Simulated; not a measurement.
# Se4SnCdCu2, a composed functional: a self-consistent calculation at fixed positions

Program: an electronic-structure code (development build), plane waves with its own PAW datasets. The cell is strained, with displaced atoms. It was generated, and needn't be a real material.

## Input

Lengths are in Å, energies in eV and positions fractional. Keys for the starting density, mixing and convergence are left out.

```yaml
crystal:
  lattice:
    - [-0.001738, 5.930764, -0.020477]
    - [5.974029, -0.001738, -0.014809]
    - [3.000621, 2.984528, -5.889061]
  atoms:
    - { symbol: Se, position: [0.416966, 0.397328, 0.713321] }
    - { symbol: Se, position: [0.604284, 0.138996, 0.281523] }
    - { symbol: Se, position: [0.871779, 0.879656, 0.733209] }
    - { symbol: Se, position: [0.134676, 0.633938, 0.244753] }
    - { symbol: Sn, position: [0.513708, 0.500112, 0.998391] }
    - { symbol: Cd, position: [0.011652, 0.011203, 0.989688] }
    - { symbol: Cu, position: [0.760633, 0.26426, 0.500171] }
    - { symbol: Cu, position: [0.248509, 0.777099, 0.48765] }
kpoints:
  mp_grid: { grid: [2, 2, 2], shift: [0, 0, 0] }
magnetization:
  spin_polarized: false
scf:
  occupations: { method: methfessel_paxton, width: 0.2989 }
hamiltonian:
  pseudopotentials: { kind: paw }
  xc: { exchange: pbesol, correlation: pbesol, exx: { coeff: 0.381 } }
total_charge: -1
basis:
  ecutwfc: 420
```

## Result

The hybrid ran on the mesh above. Its free energy and density were then corrected to a 4×4×3 mesh, by adding the change that a PBEsol run showed between the two meshes.

- Free energy: -49191.2968 eV per cell, -6148.9121 eV per atom (its zero depends on the PAW datasets)
- Valence electrons: 137
- k-points at the start of the run: 8
- Spin: not polarised

Electrons near each atom are the smooth valence density's integral over a sphere (radii in Å: Se 1.40, Sn 1.40, Cd 1.40, Cu 1.40). The spheres may overlap, only waves up to 11 Å⁻¹ are summed, and the values aren't ionic charges.

| Atom | Electrons |
|---|---|
| Se 1 | 15.15 |
| Se 2 | 15.16 |
| Se 3 | 15.21 |
| Se 4 | 15.20 |
| Sn 5 | 12.38 |
| Cd 6 | 18.75 |
| Cu 7 | 18.63 |
| Cu 8 | 18.49 |

Long-wave Fourier components of the smooth valence density, as its integral over the cell times exp(-iG·r), in electrons:

| h k l | d, Å | Re | Im |
|---|---|---|---|
| 0 0 1 | 5.871 | -12.9 | -0.25 |
| 0 1 1 | 5.335 | 3.91 | 2.91 |
| 0 1 0 | 5.314 | 5.96 | -0.49 |
| 1 0 1 | 5.309 | 2.21 | -1.40 |
| 1 0 0 | 5.279 | 3.00 | 0.81 |
| 1 -1 0 | 4.210 | -6.36 | -7.95 |
| 1 1 1 | 4.208 | -6.56 | -0.19 |
| 1 1 2 | 3.434 | 52.6 | -49.6 |
| 1 -1 1 | 3.424 | 50.2 | 51.6 |
| 1 -1 -1 | 3.419 | 53.8 | -45.3 |
| 1 1 0 | 3.407 | 59.3 | 38.4 |
| 0 1 2 | 3.281 | 7.75 | 4.49 |
| 1 0 2 | 3.277 | 6.95 | -0.58 |
| 0 1 -1 | 3.267 | 3.73 | 1.56 |

This state isn't known to be the ground state.
